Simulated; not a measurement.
# Ca2F3P, a composed functional: a self-consistent calculation at fixed positions

Program: an electronic-structure code (development build), plane waves with its own PAW datasets. The cell is a crystal's, with a point defect. It was generated, and needn't be a real material.

## Input

Lengths are in Å, energies in eV and positions fractional. Keys for the starting density, mixing and convergence are left out.

```yaml
crystal:
  lattice:
    - [-2.87508, 5.698548, 2.819101]
    - [2.840696, -0.009706, 2.804127]
    - [2.838167, 2.834406, -0.007177]
  atoms:
    - { symbol: Ca, position: [0.981259, 0.998158, 0.992226] }
    - { symbol: Ca, position: [0.51003, 0.49016, 0.00876] }
    - { symbol: F, position: [0.120983, 0.364417, 0.261635] }
    - { symbol: F, position: [0.619438, 0.90865, 0.244026] }
    - { symbol: F, position: [0.373486, 0.120251, 0.753957] }
    - { symbol: P, position: [0.87701, 0.613927, 0.761289] }
kpoints:
  mp_grid: { grid: [3, 5, 6], shift: [0.0, 0.0, 0.5] }
magnetization:
  spin_polarized: false
scf:
  occupations: { method: fermi_dirac }
  lower_state_search: "off"
hamiltonian:
  pseudopotentials: { kind: paw }
  xc: { exchange: { pbe: 0.38, b88: 0.62 }, correlation: pbe }
basis:
  ecutwfc: 420
```

## Result

- Free energy: -6828.5798 eV per cell, -1138.0966 eV per atom (its zero depends on the PAW datasets)
- Energy extrapolated to zero smearing: -6828.4704 eV per cell
- Valence electrons: 46
- k-points at the start of the run: 45
- Spin: not polarised

Electrons near each atom are the smooth valence density's integral over a sphere (radii in Å: Ca 1.40, F 0.96, P 1.39). The spheres may overlap, only waves up to 11 Å⁻¹ are summed, and the values aren't ionic charges.

| Atom | Electrons |
|---|---|
| Ca 1 | 8.91 |
| Ca 2 | 8.57 |
| F 3 | 6.67 |
| F 4 | 6.70 |
| F 5 | 6.70 |
| P 6 | 4.60 |

Long-wave Fourier components of the smooth valence density, as its integral over the cell times exp(-iG·r), in electrons:

| h k l | d, Å | Re | Im |
|---|---|---|---|
| 1 0 0 | 6.572 | -1.83 | -0.47 |
| 1 0 1 | 3.422 | 2.07 | -0.20 |
| 0 1 1 | 3.419 | 1.75 | 2.30 |
| 0 1 0 | 3.396 | 3.59 | -4.05 |
| 2 0 0 | 3.286 | 12.5 | -2.81 |
| 1 -1 0 | 3.275 | 10.6 | 3.25 |
| 0 0 1 | 3.271 | 12.2 | -3.57 |
| 1 1 1 | 3.260 | 12.7 | 4.22 |
| 1 -1 -1 | 2.848 | -6.74 | -1.38 |
| 2 0 1 | 2.844 | -7.16 | 0.28 |
| 1 1 0 | 2.811 | -6.88 | 0.81 |
| 2 -1 0 | 2.616 | -1.57 | 3.83 |
| 1 0 -1 | 2.601 | -3.13 | 3.38 |
| 2 1 1 | 2.591 | -3.47 | 5.16 |

This state isn't known to be the ground state.
